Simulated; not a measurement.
# B2Ba, PBE with spin-orbit coupling: a self-consistent calculation at fixed positions

Program: an electronic-structure code (development build), plane waves with its own PAW datasets. The cell is a known structure type with other elements put in, then strained and with its atoms displaced. It was generated, and needn't be a real material.

## Input

Lengths are in Å, energies in eV and positions fractional. Keys for the starting density, mixing and convergence are left out.

```yaml
crystal:
  lattice:
    - [1.826319, 3.090894, 0.010263]
    - [-1.870692, 3.116513, 0.052053]
    - [-0.055038, 0.047384, 4.784609]
  atoms:
    - { symbol: B, position: [0.35921, 0.335377, 0.428062] }
    - { symbol: B, position: [0.664391, 0.679869, 0.586129] }
    - { symbol: Ba, position: [0.995544, 0.995513, 0.974209] }
kpoints:
  mp_grid: { grid: [6, 6, 4], shift: [0.0, 0.0, 0.0] }
magnetization:
  noncollinear: true
  spin_orbit: true
scf:
  occupations: { method: fermi_dirac }
hamiltonian:
  pseudopotentials: { kind: paw_fr }
  xc: pbe
basis:
  ecutwfc: 420
```

## Result

- Free energy: -6263.0506 eV per cell, -2087.6835 eV per atom (its zero depends on the PAW datasets)
- Energy extrapolated to zero smearing: -6263.0174 eV per cell
- Valence electrons: 16
- k-points at the start of the run: 76
- Spin: spinor wavefunctions, with every site's spin moment under 0.01 μB

Electrons near each atom are the smooth valence density's integral over a sphere (radii in Å: B 1.15, Ba 1.40). The spheres may overlap, only waves up to 11 Å⁻¹ are summed, and the values aren't ionic charges.

| Atom | Electrons |
|---|---|
| B 1 | 2.33 |
| B 2 | 2.41 |
| Ba 3 | 7.50 |

Long-wave Fourier components of the smooth valence density, as its integral over the cell times exp(-iG·r), in electrons:

| h k l | d, Å | Re | Im |
|---|---|---|---|
| 0 0 1 | 4.783 | 2.22 | 1.20 |
| 0 1 0 | 3.195 | 2.47 | 0.19 |
| 1 0 0 | 3.156 | 2.10 | 0.25 |
| 1 1 0 | 3.103 | 2.40 | 0.34 |
| 0 1 1 | 2.694 | 2.60 | 0.49 |
| 1 0 -1 | 2.646 | 4.49 | -0.39 |
| 1 1 1 | 2.627 | 4.19 | 0.26 |
| 1 0 1 | 2.623 | 2.68 | 0.43 |
| 0 1 -1 | 2.621 | 4.25 | -0.33 |
| 1 1 -1 | 2.580 | 2.33 | -0.22 |
| 0 0 2 | 2.392 | 2.55 | 0.51 |
| 0 1 2 | 1.942 | 1.16 | 0.21 |
| 1 0 -2 | 1.915 | 0.15 | -0.26 |
| 1 1 2 | 1.913 | 0.17 | 0.46 |

This state isn't known to be the ground state.
